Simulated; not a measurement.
# Re, r2SCAN: a self-consistent calculation at fixed positions

Program: an electronic-structure code (development build), plane waves with its own PAW datasets. The system is an isolated atom, molecule or cluster in a periodic box.

## Input

Lengths are in Å, energies in eV and positions fractional. Keys for the starting density, mixing and convergence are left out.

```yaml
crystal:
  lattice:
    - [9.489745, 0.0, 0.0]
    - [0.0, 8.692518, 0.0]
    - [0.0, 0.0, 11.094079]
  atoms:
    - { symbol: Re, position: [0.668655, 0.374826, 0.378616] }
kpoints:
  mp_grid: { grid: [1, 1, 1], shift: [0.0, 0.0, 0.0] }
magnetization:
  spin_polarized: false
scf:
  occupations: { method: fermi_dirac, width: 0.0973 }
  lower_state_search: "off"
hamiltonian:
  pseudopotentials: { kind: paw }
  xc: r2scan
basis:
  ecutwfc: 500
```

## Result

- Free energy: -10868.9020 eV per cell, -10868.9020 eV per atom (its zero depends on the PAW datasets)
- Energy extrapolated to zero smearing: -10868.5641 eV per cell
- Valence electrons: 15
- k-points at the start of the run: 1
- Spin: not polarised

Electrons near each atom are the smooth valence density's integral over a sphere (radii in Å: Re 1.40). The spheres may overlap, only waves up to 11 Å⁻¹ are summed, and the values aren't ionic charges.

| Atom | Electrons |
|---|---|
| Re 1 | 12.87 |

Long-wave Fourier components of the smooth valence density, as its integral over the cell times exp(-iG·r), in electrons:

| h k l | d, Å | Re | Im |
|---|---|---|---|
| 0 0 1 | 11.094 | -10.3 | -9.81 |
| 1 0 0 | 9.490 | -6.81 | 12.1 |
| 0 1 0 | 8.693 | -9.70 | -9.72 |
| 1 0 1 | 7.211 | 12.6 | -3.87 |
| 1 0 -1 | 7.211 | -3.29 | -12.8 |
| 0 1 1 | 6.842 | 0.28 | 13.0 |
| 0 1 -1 | 6.842 | 13.0 | 0.31 |
| 1 1 0 | 6.410 | 12.3 | -3.46 |
| 1 -1 0 | 6.410 | -3.48 | -12.3 |
| 1 1 1 | 5.550 | -10.8 | -5.74 |
| 1 1 -1 | 5.550 | -6.22 | 10.5 |
| 1 -1 1 | 5.550 | -5.71 | 10.8 |
| 1 -1 -1 | 5.550 | 10.5 | 6.20 |
| 0 0 2 | 5.547 | 0.55 | 12.2 |

A later search on this cell and these settings reached a state 426 meV per atom lower, so the state above isn't the ground state.
